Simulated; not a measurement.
# ReO6RhSr2, a composed functional: a self-consistent calculation at fixed positions

Program: an electronic-structure code (development build), plane waves with its own PAW datasets. The cell is a known structure type with other elements put in, at an estimated volume. It was generated, and needn't be a real material.

## Input

Lengths are in Å, energies in eV and positions fractional. Keys for the starting density, mixing and convergence are left out.

```yaml
crystal:
  lattice:
    - [0.0, 5.493913, 0.0]
    - [5.493913, 0.0, 0.0]
    - [2.746956, 2.746956, -3.906921]
  atoms:
    - { symbol: Re, position: [0.0, 0.0, 0.0], spin: 2.0 }
    - { symbol: O, position: [0.2466, 0.2466, 0.0] }
    - { symbol: O, position: [0.2466, 0.7534, 0.0] }
    - { symbol: O, position: [0.7534, 0.7534, 0.0] }
    - { symbol: O, position: [0.7534, 0.2466, 0.0] }
    - { symbol: Rh, position: [0.5, 0.5, 0.0], spin: 1.0 }
    - { symbol: O, position: [0.2471, 0.2471, 0.5058] }
    - { symbol: O, position: [0.7529, 0.7529, 0.4942] }
    - { symbol: Sr, position: [0.75, 0.25, 0.5] }
    - { symbol: Sr, position: [0.25, 0.75, 0.5] }
kpoints:
  mp_grid: { grid: [4, 4, 5], shift: [0.5, 0.5, 0.5] }
magnetization:
  spin_polarized: true
scf:
  occupations: { method: fermi_dirac }
hamiltonian:
  pseudopotentials: { kind: paw }
  xc: { exchange: r2scan, correlation: pbesol }
basis:
  ecutwfc: 500
```

## Result

- Free energy: -27866.2687 eV per cell, -2786.6269 eV per atom (its zero depends on the PAW datasets)
- Energy extrapolated to zero smearing: -27866.1979 eV per cell
- Valence electrons: 88
- k-points at the start of the run: 26
- Spin: collinear
- Total spin moment of the cell: about 2.0 μB

Electrons near each atom are the smooth valence density's integral over a sphere (radii in Å: Re 1.40, O 0.95, Rh 1.40, Sr 1.40). The spheres may overlap, only waves up to 11 Å⁻¹ are summed, and the values aren't ionic charges. The spin moments are the program's own, from other spheres that don't overlap.

| Atom | Electrons | Spin moment, μB |
|---|---|---|
| Re 1 | 14.74 | 0.89 |
| O 2 | 5.86 | 0.06 |
| O 3 | 5.86 | 0.06 |
| O 4 | 5.86 | 0.06 |
| O 5 | 5.86 | 0.06 |
| Rh 6 | 17.01 | 0.01 |
| O 7 | 5.85 | 0.06 |
| O 8 | 5.85 | 0.06 |
| Sr 9 | 8.04 | 0.01 |
| Sr 10 | 8.04 | 0.01 |

Long-wave Fourier components of the smooth valence density, as its integral over the cell times exp(-iG·r), in electrons:

| h k l | d, Å | Re | Im |
|---|---|---|---|
| 0 1 1 | 4.494 | -1.79 | 0.00 |
| 1 0 1 | 4.494 | -1.79 | 0.00 |
| 0 1 0 | 4.494 | -1.79 | 0.00 |
| 1 0 0 | 4.494 | -1.79 | 0.00 |
| 0 0 1 | 3.907 | 20.8 | 0.00 |
| 1 1 1 | 3.885 | 20.8 | 0.00 |
| 1 -1 0 | 3.885 | 20.8 | 0.00 |
| 1 1 2 | 2.755 | 16.9 | 0.00 |
| 1 1 0 | 2.755 | 16.9 | 0.00 |
| 1 -1 1 | 2.755 | 16.9 | 0.00 |
| 1 -1 -1 | 2.755 | 16.9 | 0.00 |
| 0 2 1 | 2.747 | 16.8 | 0.00 |
| 2 0 1 | 2.747 | 16.8 | 0.00 |
| 0 1 2 | 2.353 | -2.43 | 0.00 |

This state isn't known to be the ground state.
